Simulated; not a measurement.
# Co2Ge2Ce2, PBE: a self-consistent calculation at fixed positions

Program: an electronic-structure code (development build), plane waves with its own PAW datasets. The cell is strained, with displaced atoms. It was generated, and needn't be a real material.

## Input

Lengths are in Å, energies in eV and positions fractional. Keys for the starting density, mixing and convergence are left out.

```yaml
crystal:
  lattice:
    - [4.189207, 0.034029, -0.039857]
    - [0.034029, 4.239612, 0.043775]
    - [-0.065616, 0.072066, 6.952089]
  atoms:
    - { symbol: Co, position: [0.999156, 0.004853, 0.998839] }
    - { symbol: Co, position: [0.502659, 0.493902, 0.008135] }
    - { symbol: Ge, position: [0.016213, 0.500692, 0.825223] }
    - { symbol: Ge, position: [0.498348, 0.00945, 0.171359] }
    - { symbol: Ce, position: [0.006872, 0.484759, 0.338485] }
    - { symbol: Ce, position: [0.497004, 0.004687, 0.667384] }
kpoints:
  mp_grid: { grid: [4, 4, 3], shift: [0.5, 0.0, 0.0] }
magnetization:
  spin_polarized: false
scf:
  occupations: { method: fermi_dirac }
  lower_state_search: "off"
hamiltonian:
  pseudopotentials: { kind: paw }
  xc: pbe
basis:
  ecutwfc: 420
```

## Result

- Free energy: -31996.4730 eV per cell, -5332.7455 eV per atom (its zero depends on the PAW datasets)
- Energy extrapolated to zero smearing: -31996.1881 eV per cell
- Valence electrons: 86
- k-points at the start of the run: 24
- Spin: not polarised

Electrons near each atom are the smooth valence density's integral over a sphere (radii in Å: Co 1.39, Ge 1.40, Ce 1.40). The spheres may overlap, only waves up to 11 Å⁻¹ are summed, and the values aren't ionic charges.

| Atom | Electrons |
|---|---|
| Co 1 | 16.78 |
| Co 2 | 16.80 |
| Ge 3 | 13.21 |
| Ge 4 | 13.24 |
| Ce 5 | 9.33 |
| Ce 6 | 9.34 |

Long-wave Fourier components of the smooth valence density, as its integral over the cell times exp(-iG·r), in electrons:

| h k l | d, Å | Re | Im |
|---|---|---|---|
| 0 0 1 | 6.950 | 33.9 | -0.39 |
| 0 1 0 | 4.239 | 0.01 | -2.53 |
| 1 0 0 | 4.188 | -0.06 | -1.40 |
| 0 1 1 | 3.653 | -0.58 | -8.62 |
| 1 0 -1 | 3.618 | -1.16 | -9.43 |
| 0 1 -1 | 3.586 | 1.35 | 7.02 |
| 1 0 1 | 3.557 | 0.36 | 9.39 |
| 0 0 2 | 3.475 | 9.36 | -1.24 |
| 1 1 0 | 3.004 | -3.10 | 1.28 |
| 1 -1 0 | 2.955 | -2.84 | 0.42 |
| 1 1 1 | 2.759 | 18.9 | 0.05 |
| 1 1 -1 | 2.756 | 20.2 | 1.36 |
| 1 -1 -1 | 2.747 | 20.3 | 0.38 |
| 0 1 2 | 2.715 | -0.15 | -20.4 |

This state isn't known to be the ground state.
